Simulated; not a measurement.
# SnPdMgLi, a composed functional: a self-consistent calculation at fixed positions

Program: an electronic-structure code (development build), plane waves with its own PAW datasets. The cell is a crystal's, with a point defect. It was generated, and needn't be a real material.

## Input

Lengths are in Å, energies in eV and positions fractional. Keys for the starting density, mixing and convergence are left out.

```yaml
crystal:
  lattice:
    - [-0.026217, 3.246889, 3.235357]
    - [3.216924, 0.008035, 3.201104]
    - [3.225307, 3.22102, -0.000348]
  atoms:
    - { symbol: Sn, position: [0.999381, 0.979605, 0.991811] }
    - { symbol: Pd, position: [0.735513, 0.747913, 0.758075] }
    - { symbol: Mg, position: [0.507276, 0.489019, 0.495923] }
    - { symbol: Li, position: [0.256017, 0.242226, 0.2683] }
kpoints:
  mp_grid: { grid: [5, 5, 5], shift: [0.5, 0.0, 0.0] }
magnetization:
  spin_polarized: false
scf:
  occupations: { method: fermi_dirac }
  lower_state_search: "off"
hamiltonian:
  pseudopotentials: { kind: paw }
  xc: { exchange: { b88: 0.44, rpw86: 0.56 }, correlation: pbe }
basis:
  ecutwfc: 420
```

## Result

- Free energy: -15204.4670 eV per cell, -3801.1167 eV per atom (its zero depends on the PAW datasets)
- Energy extrapolated to zero smearing: -15204.4514 eV per cell
- Valence electrons: 45
- k-points at the start of the run: 63
- Spin: not polarised

Electrons near each atom are the smooth valence density's integral over a sphere (radii in Å: Sn 1.40, Pd 1.40, Mg 1.40, Li 1.40). The spheres may overlap, only waves up to 11 Å⁻¹ are summed, and the values aren't ionic charges.

| Atom | Electrons |
|---|---|
| Sn 1 | 12.39 |
| Pd 2 | 17.41 |
| Mg 3 | 9.02 |
| Li 4 | 2.87 |

Long-wave Fourier components of the smooth valence density, as the integral over the cell of the density times exp(-iG·r), in electrons:

| h k l | d, Å | Re | Im |
|---|---|---|---|
| 1 0 0 | 3.760 | 0.59 | 11.8 |
| 0 0 1 | 3.720 | 2.29 | 11.7 |
| 1 1 1 | 3.720 | 2.66 | -10.0 |
| 0 1 0 | 3.707 | 1.72 | 12.1 |
| 0 1 1 | 3.234 | 1.56 | 2.86 |
| 1 0 1 | 3.230 | 1.74 | 0.14 |
| 1 1 0 | 3.218 | 1.71 | 0.01 |
| 1 0 -1 | 2.293 | 22.7 | 0.64 |
| 2 1 1 | 2.292 | 22.6 | 2.21 |
| 1 -1 0 | 2.292 | 22.7 | -0.92 |
| 1 1 2 | 2.279 | 22.5 | 1.56 |
| 1 2 1 | 2.269 | 22.2 | 3.08 |
| 0 1 -1 | 2.268 | 22.5 | 1.55 |
| 1 -1 -1 | 1.960 | 0.23 | -5.68 |

This state isn't known to be the ground state.
